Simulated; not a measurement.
# Yb2Co2F8, a composed functional: a self-consistent calculation at fixed positions

Program: an electronic-structure code (development build), plane waves with its own PAW datasets. The cell is a known structure type with other elements put in, then strained and with its atoms displaced. It was generated, and needn't be a real material.

## Input

Lengths are in Å, energies in eV and positions fractional. Keys for the starting density, mixing and convergence are left out.

```yaml
crystal:
  lattice:
    - [3.991718, -0.113065, -0.029316]
    - [2.192339, -7.080463, -0.176877]
    - [0.040774, -0.129835, -5.112337]
  atoms:
    - { symbol: Yb, position: [0.132823, 0.709799, 0.038235] }
    - { symbol: Yb, position: [0.849004, 0.291246, 0.528628] }
    - { symbol: Co, position: [0.598679, 0.817165, 0.485448] }
    - { symbol: Co, position: [0.435364, 0.170815, 0.992986] }
    - { symbol: F, position: [0.301879, 0.402259, 0.802459] }
    - { symbol: F, position: [0.694709, 0.597582, 0.295887] }
    - { symbol: F, position: [0.327464, 0.337037, 0.272658] }
    - { symbol: F, position: [0.681031, 0.666495, 0.769811] }
    - { symbol: F, position: [0.510567, 0.945708, 0.192731] }
    - { symbol: F, position: [0.491394, 0.055369, 0.665643] }
    - { symbol: F, position: [0.919676, 0.1568, 0.000667] }
    - { symbol: F, position: [0.084415, 0.835385, 0.500839] }
kpoints:
  mp_grid: { grid: [5, 3, 4], shift: [0.0, 0.0, 0.0] }
magnetization:
  spin_polarized: false
scf:
  occupations: { method: fermi_dirac }
  lower_state_search: standard
hamiltonian:
  pseudopotentials: { kind: paw }
  xc: { exchange: r2scan, correlation: pbe }
basis:
  ecutwfc: 500
```

## Result

- Free energy: -44357.2187 eV per cell, -3696.4349 eV per atom (its zero depends on the PAW datasets)
- Energy extrapolated to zero smearing: -44357.0690 eV per cell
- Valence electrons: 138
- k-points at the start of the run: 31
- Spin: not polarised

Electrons near each atom are the smooth valence density's integral over a sphere (radii in Å: Yb 1.40, Co 1.39, F 0.96). The spheres may overlap, only waves up to 11 Å⁻¹ are summed, and the values aren't ionic charges.

| Atom | Electrons |
|---|---|
| Yb 1 | 21.96 |
| Yb 2 | 21.96 |
| Co 3 | 18.32 |
| Co 4 | 17.73 |
| F 5 | 6.80 |
| F 6 | 6.81 |
| F 7 | 6.80 |
| F 8 | 6.84 |
| F 9 | 6.91 |
| F 10 | 6.80 |
| F 11 | 6.78 |
| F 12 | 6.78 |

Long-wave Fourier components of the smooth valence density, as its integral over the cell times exp(-iG·r), in electrons:

| h k l | d, Å | Re | Im |
|---|---|---|---|
| 0 1 0 | 7.009 | 4.89 | 0.75 |
| 0 0 1 | 5.108 | -1.08 | -2.42 |
| 0 1 1 | 4.225 | 9.87 | 1.12 |
| 0 1 -1 | 4.037 | -8.95 | 1.45 |
| 1 1 0 | 3.892 | -11.7 | 3.27 |
| 1 0 0 | 3.780 | -11.6 | 3.91 |
| 0 2 0 | 3.505 | -45.2 | -1.21 |
| 1 1 1 | 3.136 | 1.14 | 36.5 |
| 1 2 0 | 3.120 | -16.1 | -2.00 |
| 1 1 -1 | 3.057 | -0.75 | 35.6 |
| 1 0 -1 | 3.039 | 4.63 | -33.9 |
| 1 0 1 | 3.038 | -2.78 | -33.4 |
| 0 2 1 | 2.957 | 5.44 | -39.8 |
| 1 -1 0 | 2.953 | -18.3 | -2.09 |

This state isn't known to be the ground state.
